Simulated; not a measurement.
# SrSn2Hg2, r2SCAN with spin-orbit coupling: a self-consistent calculation at fixed positions

Program: an electronic-structure code (development build), plane waves with its own PAW datasets. The cell is a known structure type with other elements put in, at an estimated volume. It was generated, and needn't be a real material.

## Input

Lengths are in Å, energies in eV and positions fractional. Keys for the starting density, mixing and convergence are left out.

```yaml
crystal:
  lattice:
    - [0.0, 4.784976, 0.0]
    - [4.784976, 0.0, 0.0]
    - [2.392488, 2.392488, -6.009397]
  atoms:
    - { symbol: Sr, position: [0.0, 0.0, 0.0] }
    - { symbol: Sn, position: [0.381, 0.381, 0.238] }
    - { symbol: Sn, position: [0.619, 0.619, 0.762] }
    - { symbol: Hg, position: [0.75, 0.25, 0.5] }
    - { symbol: Hg, position: [0.25, 0.75, 0.5] }
kpoints:
  mp_grid: { grid: [4, 4, 3], shift: [0.0, 0.0, 0.5] }
magnetization:
  noncollinear: true
  spin_orbit: true
scf:
  occupations: { method: fermi_dirac }
hamiltonian:
  pseudopotentials: { kind: paw_fr }
  xc: r2scan
basis:
  ecutwfc: 500
```

## Result

- Free energy: -43215.1412 eV per cell, -8643.0282 eV per atom (its zero depends on the PAW datasets)
- Energy extrapolated to zero smearing: -43215.1150 eV per cell
- Valence electrons: 78
- k-points at the start of the run: 17
- Spin: spinor wavefunctions, with every site's spin moment under 0.01 μB

Electrons near each atom are the smooth valence density's integral over a sphere (radii in Å: Sr 1.40, Sn 1.40, Hg 1.40). The spheres may overlap, only waves up to 11 Å⁻¹ are summed, and the values aren't ionic charges.

| Atom | Electrons |
|---|---|
| Sr 1 | 7.95 |
| Sn 2 | 12.32 |
| Sn 3 | 12.32 |
| Hg 4 | 18.69 |
| Hg 5 | 18.69 |

Long-wave Fourier components of the smooth valence density, as its integral over the cell times exp(-iG·r), in electrons:

| h k l | d, Å | Re | Im |
|---|---|---|---|
| 0 0 1 | 6.009 | -25.6 | 0.00 |
| 0 1 0 | 4.446 | -9.10 | 0.00 |
| 0 1 1 | 4.446 | -9.10 | 0.00 |
| 1 0 0 | 4.446 | -9.10 | 0.00 |
| 1 0 1 | 4.446 | -9.10 | 0.00 |
| 1 1 1 | 3.384 | -4.37 | 0.00 |
| 1 -1 0 | 3.384 | -4.38 | 0.00 |
| 0 1 2 | 3.072 | 15.0 | 0.00 |
| 0 1 -1 | 3.072 | 15.0 | 0.00 |
| 1 0 2 | 3.072 | 15.0 | 0.00 |
| 1 0 -1 | 3.072 | 15.0 | 0.00 |
| 0 0 2 | 3.005 | 13.3 | 0.00 |
| 1 1 0 | 2.948 | 30.4 | 0.00 |
| 1 1 2 | 2.948 | 30.3 | 0.00 |

This state isn't known to be the ground state.
